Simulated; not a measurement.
# Se2K3NaO8, PBE: a self-consistent calculation at fixed positions

Program: an electronic-structure code (development build), plane waves with its own PAW datasets. The cell matches entry 2101023 of the Crystallography Open Database, at 1.026 times its volume per atom.

## Input

Lengths are in Å, energies in eV and positions fractional. Keys for the starting density, mixing and convergence are left out.

```yaml
crystal:
  lattice:
    - [5.95656, 0.0, 0.0]
    - [-2.97828, 5.158536, 0.0]
    - [0.0, 0.0, 7.616651]
  atoms:
    - { symbol: Se, position: [0.3333, 0.6667, 0.27241] }
    - { symbol: Se, position: [0.6667, 0.3333, 0.72759] }
    - { symbol: K, position: [0.3333, 0.6667, 0.824] }
    - { symbol: K, position: [0.6667, 0.3333, 0.176] }
    - { symbol: K, position: [0.0, 0.0, 0.5] }
    - { symbol: Na, position: [0.0, 0.0, 0.0] }
    - { symbol: O, position: [0.3333, 0.6667, 0.4852] }
    - { symbol: O, position: [0.6667, 0.3333, 0.5148] }
    - { symbol: O, position: [0.1842, 0.3685, 0.1965] }
    - { symbol: O, position: [0.6315, 0.8157, 0.1965] }
    - { symbol: O, position: [0.1843, 0.8158, 0.1965] }
    - { symbol: O, position: [0.3685, 0.1842, 0.8035] }
    - { symbol: O, position: [0.8157, 0.6315, 0.8035] }
    - { symbol: O, position: [0.8158, 0.1843, 0.8035] }
kpoints:
  mp_grid: { grid: [4, 4, 3], shift: [0.0, 0.0, 0.0] }
magnetization:
  spin_polarized: false
scf:
  occupations: { method: fermi_dirac }
  lower_state_search: "off"
hamiltonian:
  pseudopotentials: { kind: paw }
  xc: pbe
basis:
  ecutwfc: 420
```

## Result

- Free energy: -21577.0735 eV per cell, -1541.2195 eV per atom (its zero depends on the PAW datasets)
- Energy extrapolated to zero smearing: -21577.0735 eV per cell
- Valence electrons: 116
- k-points at the start of the run: 17
- Spin: not polarised

Electrons near each atom are the smooth valence density's integral over a sphere (radii in Å: Se 1.40, K 1.40, Na 1.40, O 0.95). The spheres may overlap, only waves up to 11 Å⁻¹ are summed, and the values aren't ionic charges.

| Atom | Electrons |
|---|---|
| Se 1 | 18.48 |
| Se 2 | 18.48 |
| K 3 | 7.82 |
| K 4 | 7.82 |
| K 5 | 7.80 |
| Na 6 | 8.29 |
| O 7 | 5.80 |
| O 8 | 5.80 |
| O 9 | 5.79 |
| O 10 | 5.79 |
| O 11 | 5.80 |
| O 12 | 5.79 |
| O 13 | 5.79 |
| O 14 | 5.80 |

Long-wave Fourier components of the smooth valence density, as its integral over the cell times exp(-iG·r), in electrons:

| h k l | d, Å | Re | Im |
|---|---|---|---|
| 0 0 1 | 7.617 | 3.33 | 0.00 |
| 0 1 0 | 5.159 | -9.70 | 0.00 |
| 1 0 0 | 5.159 | -9.70 | 0.00 |
| 1 -1 0 | 5.159 | -9.73 | 0.00 |
| 0 1 1 | 4.271 | 28.8 | 0.00 |
| 0 1 -1 | 4.271 | -17.7 | 0.00 |
| 1 0 1 | 4.271 | -17.7 | 0.00 |
| 1 0 -1 | 4.271 | 28.8 | 0.00 |
| 1 -1 1 | 4.271 | 28.8 | 0.00 |
| 1 -1 -1 | 4.271 | -17.7 | 0.00 |
| 0 0 2 | 3.808 | -30.7 | 0.00 |
| 0 1 2 | 3.064 | 12.2 | 0.00 |
| 0 1 -2 | 3.064 | 27.2 | 0.00 |
| 1 0 2 | 3.064 | 27.2 | 0.00 |

This state isn't known to be the ground state.
